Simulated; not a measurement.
# Cr4S8Cd2, PBE: a self-consistent calculation at fixed positions

Program: an electronic-structure code (development build), plane waves with its own PAW datasets. The cell is a slab in vacuum. It was generated, and needn't be a real material.

## Input

Lengths are in Å, energies in eV and positions fractional. Keys for the starting density, mixing and convergence are left out.

```yaml
crystal:
  lattice:
    - [7.281598, 0.0, 0.0]
    - [0.176986, 7.350213, 0.0]
    - [0.0, 0.0, 12.447078]
  atoms:
    - { symbol: Cr, position: [0.699955, 0.554191, 0.057998] }
    - { symbol: Cr, position: [0.954061, 0.310509, 0.266807] }
    - { symbol: Cr, position: [0.959654, 0.81241, 0.265749] }
    - { symbol: Cr, position: [0.198275, 0.550404, 0.058372] }
    - { symbol: S, position: [0.727477, 0.058673, 0.276314] }
    - { symbol: S, position: [0.939065, 0.782632, 0.070175] }
    - { symbol: S, position: [0.448337, 0.774449, 0.041999] }
    - { symbol: S, position: [0.734294, 0.558039, 0.251539] }
    - { symbol: S, position: [0.443489, 0.337598, 0.045642] }
    - { symbol: S, position: [0.180377, 0.557664, 0.256222] }
    - { symbol: S, position: [0.178122, 0.063236, 0.279676] }
    - { symbol: S, position: [0.939624, 0.337793, 0.068248] }
    - { symbol: Cd, position: [0.459296, 0.559067, 0.371821] }
    - { symbol: Cd, position: [0.444084, 0.053494, 0.161751] }
kpoints:
  mp_grid: { grid: [3, 3, 1], shift: [0.5, 0.5, 0.0] }
magnetization:
  spin_polarized: false
scf:
  occupations: { method: fermi_dirac }
  lower_state_search: "off"
hamiltonian:
  pseudopotentials: { kind: paw }
  xc: pbe
basis:
  ecutwfc: 420
```

## Result

- Free energy: -37235.3045 eV per cell, -2659.6646 eV per atom (its zero depends on the PAW datasets)
- Energy extrapolated to zero smearing: -37234.8032 eV per cell
- Valence electrons: 144
- k-points at the start of the run: 5
- Spin: not polarised

Electrons near each atom are the smooth valence density's integral over a sphere (radii in Å: Cr 1.40, S 1.32, Cd 1.40). The spheres may overlap, only waves up to 11 Å⁻¹ are summed, and the values aren't ionic charges.

| Atom | Electrons |
|---|---|
| Cr 1 | 13.21 |
| Cr 2 | 13.12 |
| Cr 3 | 13.10 |
| Cr 4 | 13.11 |
| S 5 | 5.25 |
| S 6 | 5.21 |
| S 7 | 5.25 |
| S 8 | 5.35 |
| S 9 | 5.27 |
| S 10 | 5.34 |
| S 11 | 5.30 |
| S 12 | 5.25 |
| Cd 13 | 18.66 |
| Cd 14 | 18.79 |

Long-wave Fourier components of the smooth valence density, as its integral over the cell times exp(-iG·r), in electrons:

| h k l | d, Å | Re | Im |
|---|---|---|---|
| 0 0 1 | 12.447 | 38.6 | -97.9 |
| 0 1 0 | 7.350 | -27.3 | 9.93 |
| 1 0 0 | 7.279 | -7.19 | -2.74 |
| 0 1 1 | 6.329 | -3.42 | 9.21 |
| 0 1 -1 | 6.329 | -8.96 | -5.57 |
| 1 0 1 | 6.284 | -0.51 | -2.04 |
| 1 0 -1 | 6.284 | 0.07 | 1.16 |
| 0 0 2 | 6.223 | -19.0 | -18.7 |
| 1 1 0 | 5.236 | -0.12 | -2.29 |
| 1 -1 0 | 5.111 | 0.90 | -0.61 |
| 1 1 1 | 4.826 | -22.2 | 3.47 |
| 1 1 -1 | 4.826 | -19.3 | -1.13 |
| 0 1 2 | 4.750 | -28.6 | -1.86 |
| 0 1 -2 | 4.750 | -20.3 | 19.1 |

This state isn't known to be the ground state.
